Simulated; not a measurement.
# RbLuO2, a composed functional with spin-orbit coupling: a self-consistent calculation at fixed positions

Program: an electronic-structure code (development build), plane waves with its own PAW datasets. The cell matches entry 1528053 of the Crystallography Open Database, at 1.000 times its volume per atom.

## Input

Lengths are in Å, energies in eV and positions fractional. Keys for the starting density, mixing and convergence are left out.

```yaml
crystal:
  lattice:
    - [3.399455, 0.0, 0.0]
    - [-1.699727, 2.944018, 0.0]
    - [0.0, -1.962675, 6.382307]
  atoms:
    - { symbol: Rb, position: [0.0, 0.0, 0.0] }
    - { symbol: Lu, position: [0.5, 0.0, 0.5] }
    - { symbol: O, position: [0.223, 0.446, 0.669] }
    - { symbol: O, position: [0.777, 0.554, 0.331] }
kpoints:
  mp_grid: { grid: [4, 4, 2], shift: [0, 0, 0] }
magnetization:
  noncollinear: true
  spin_orbit: true
scf:
  occupations: { method: fermi_dirac }
hamiltonian:
  pseudopotentials: { kind: paw_fr }
  xc:
    exchange: pbe
    correlation: pbe
    exx: { coeff: 0.44, omega: 0.271 }
basis:
  ecutwfc: 420
```

## Result

The hybrid ran on the mesh above. Its free energy and density were then corrected to a 6×6×3 mesh, by adding the change that a PBE run showed between the two meshes.

- Free energy: -19131.5280 eV per cell, -4782.8820 eV per atom (its zero depends on the PAW datasets)
- Valence electrons: 46
- k-points at the start of the run: 14
- Spin: spinor wavefunctions, with every site's spin moment under 0.01 μB

Electrons near each atom are the smooth valence density's integral over a sphere (radii in Å: Rb 1.40, Lu 1.40, O 0.95). The spheres may overlap, only waves up to 11 Å⁻¹ are summed, and the values aren't ionic charges.

| Atom | Electrons |
|---|---|
| Rb 1 | 7.54 |
| Lu 2 | 23.11 |
| O 3 | 5.77 |
| O 4 | 5.77 |

Long-wave Fourier components of the smooth valence density, as its integral over the cell times exp(-iG·r), in electrons:

| h k l | d, Å | Re | Im |
|---|---|---|---|
| 0 0 1 | 6.382 | -20.9 | 0.00 |
| 0 0 2 | 3.191 | 17.2 | 0.00 |
| 1 -1 0 | 2.910 | -11.3 | 0.00 |
| 1 0 0 | 2.910 | -11.3 | 0.00 |
| 0 1 -1 | 2.910 | -11.3 | 0.00 |
| 1 -1 1 | 2.814 | 12.0 | 0.00 |
| 0 1 0 | 2.814 | 12.0 | 0.00 |
| 1 0 -1 | 2.814 | 12.0 | 0.00 |
| 1 0 1 | 2.508 | 24.9 | 0.00 |
| 1 -1 -1 | 2.508 | 24.9 | 0.00 |
| 0 1 -2 | 2.508 | 24.9 | 0.00 |
| 1 -1 2 | 2.334 | -6.27 | 0.00 |
| 0 1 1 | 2.334 | -6.27 | 0.00 |
| 1 0 -2 | 2.334 | -6.27 | 0.00 |

This state isn't known to be the ground state.
